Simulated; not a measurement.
# Tb2S2O5Ga2, r2SCAN: a self-consistent calculation at fixed positions

Program: an electronic-structure code (development build), plane waves with its own PAW datasets. The cell is a known structure type with other elements put in, then strained and with its atoms displaced. It was generated, and needn't be a real material.

## Input

Lengths are in Å, energies in eV and positions fractional. Keys for the starting density, mixing and convergence are left out.

```yaml
crystal:
  lattice:
    - [0.057082, 3.854392, 0.001703]
    - [3.871492, 0.057082, 0.076683]
    - [1.732769, 1.950596, -11.650585]
  atoms:
    - { symbol: Tb, position: [0.180221, 0.164855, 0.671106] }
    - { symbol: Tb, position: [0.84261, 0.830721, 0.337639] }
    - { symbol: S, position: [0.697279, 0.707603, 0.59775] }
    - { symbol: S, position: [0.322865, 0.317254, 0.404256] }
    - { symbol: O, position: [0.087016, 0.599968, 0.800041] }
    - { symbol: O, position: [0.560795, 0.061332, 0.796733] }
    - { symbol: O, position: [0.894591, 0.399142, 0.196616] }
    - { symbol: O, position: [0.407311, 0.90707, 0.188108] }
    - { symbol: Ga, position: [0.579121, 0.564437, 0.845591] }
    - { symbol: Ga, position: [0.417539, 0.429001, 0.151986] }
    - { symbol: O, position: [0.507676, 0.504163, 0.003048] }
kpoints:
  mp_grid: { grid: [5, 5, 2], shift: [0.5, 0.0, 0.5] }
magnetization:
  spin_polarized: false
scf:
  occupations: { method: fermi_dirac }
  lower_state_search: standard
hamiltonian:
  pseudopotentials: { kind: paw }
  xc: r2scan
basis:
  ecutwfc: 500
```

## Result

- Free energy: -32146.1843 eV per cell, -2922.3804 eV per atom (its zero depends on the PAW datasets)
- Energy extrapolated to zero smearing: -32146.0205 eV per cell
- Valence electrons: 106
- k-points at the start of the run: 25
- Spin: not polarised

Electrons near each atom are the smooth valence density's integral over a sphere (radii in Å: Tb 1.40, S 1.32, O 0.95, Ga 1.40). The spheres may overlap, only waves up to 11 Å⁻¹ are summed, and the values aren't ionic charges.

| Atom | Electrons |
|---|---|
| Tb 1 | 16.74 |
| Tb 2 | 16.64 |
| S 3 | 5.34 |
| S 4 | 5.36 |
| O 5 | 5.69 |
| O 6 | 5.69 |
| O 7 | 5.64 |
| O 8 | 5.63 |
| Ga 9 | 12.70 |
| Ga 10 | 13.02 |
| O 11 | 5.70 |

Long-wave Fourier components of the smooth valence density, as its integral over the cell times exp(-iG·r), in electrons:

| h k l | d, Å | Re | Im |
|---|---|---|---|
| 0 0 1 | 11.683 | 0.59 | 0.78 |
| 0 0 2 | 5.841 | -32.5 | -0.55 |
| 0 0 3 | 3.894 | -2.35 | -4.56 |
| 0 1 0 | 3.841 | -11.5 | 1.02 |
| 1 0 0 | 3.802 | -12.7 | -1.13 |
| 1 0 1 | 3.802 | -9.94 | -1.74 |
| 0 1 1 | 3.792 | -11.4 | 0.75 |
| 0 1 -1 | 3.520 | -27.1 | -1.58 |
| 1 0 -1 | 3.454 | -27.9 | 0.86 |
| 1 0 2 | 3.454 | -27.4 | 3.68 |
| 0 1 2 | 3.411 | -27.4 | 0.15 |
| 0 1 -2 | 3.039 | 14.5 | 1.01 |
| 1 0 -2 | 2.973 | 15.4 | -0.20 |
| 1 0 3 | 2.973 | 14.0 | 0.98 |

This state isn't known to be the ground state.
